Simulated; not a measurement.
# Ag5Sr, PBEsol: a self-consistent calculation at fixed positions

Program: an electronic-structure code (development build), plane waves with its own PAW datasets. The cell is a known structure type with other elements put in, at an estimated volume. It was generated, and needn't be a real material.

## Input

Lengths are in Å, energies in eV and positions fractional. Keys for the starting density, mixing and convergence are left out.

```yaml
crystal:
  lattice:
    - [0.0, 4.033088, 4.033088]
    - [4.033088, 0.0, 4.033088]
    - [4.033088, 4.033088, 0.0]
  atoms:
    - { symbol: Ag, position: [0.25, 0.25, 0.25] }
    - { symbol: Sr, position: [0.0, 0.0, 0.0] }
    - { symbol: Ag, position: [0.625, 0.625, 0.625] }
    - { symbol: Ag, position: [0.125, 0.625, 0.625] }
    - { symbol: Ag, position: [0.625, 0.625, 0.125] }
    - { symbol: Ag, position: [0.625, 0.125, 0.625] }
kpoints:
  mp_grid: { grid: [4, 4, 4], shift: [0.0, 0.0, 0.0] }
magnetization:
  spin_polarized: false
scf:
  occupations: { method: fermi_dirac }
  lower_state_search: "off"
hamiltonian:
  pseudopotentials: { kind: paw }
  xc: pbesol
basis:
  ecutwfc: 420
```

## Result

- Free energy: -41103.9386 eV per cell, -6850.6564 eV per atom (its zero depends on the PAW datasets)
- Energy extrapolated to zero smearing: -41103.8483 eV per cell
- Valence electrons: 105
- k-points at the start of the run: 8
- Spin: not polarised

Electrons near each atom are the smooth valence density's integral over a sphere (radii in Å: Ag 1.40, Sr 1.40). The spheres may overlap, only waves up to 11 Å⁻¹ are summed, and the values aren't ionic charges.

| Atom | Electrons |
|---|---|
| Ag 1 | 17.87 |
| Sr 2 | 8.02 |
| Ag 3 | 18.05 |
| Ag 4 | 18.05 |
| Ag 5 | 18.05 |
| Ag 6 | 18.05 |

Long-wave Fourier components of the smooth valence density, as the integral over the cell of the density times exp(-iG·r), in electrons:

| h k l | d, Å | Re | Im |
|---|---|---|---|
| 0 0 1 | 4.657 | -15.6 | 6.56 |
| 0 1 0 | 4.657 | -15.6 | 6.56 |
| 1 0 0 | 4.657 | -15.6 | 6.56 |
| 1 1 1 | 4.657 | -15.6 | -6.56 |
| 0 1 1 | 4.033 | -8.88 | 0.00 |
| 1 0 1 | 4.033 | -8.88 | 0.00 |
| 1 1 0 | 4.033 | -8.88 | 0.00 |
| 0 1 -1 | 2.852 | 16.5 | 0.00 |
| 1 0 -1 | 2.852 | 16.5 | 0.00 |
| 1 1 2 | 2.852 | 16.5 | 0.00 |
| 1 -1 0 | 2.852 | 16.5 | 0.00 |
| 1 2 1 | 2.852 | 16.5 | 0.00 |
| 2 1 1 | 2.852 | 16.5 | 0.00 |
| 0 1 2 | 2.432 | 18.3 | 25.4 |

This state isn't known to be the ground state.
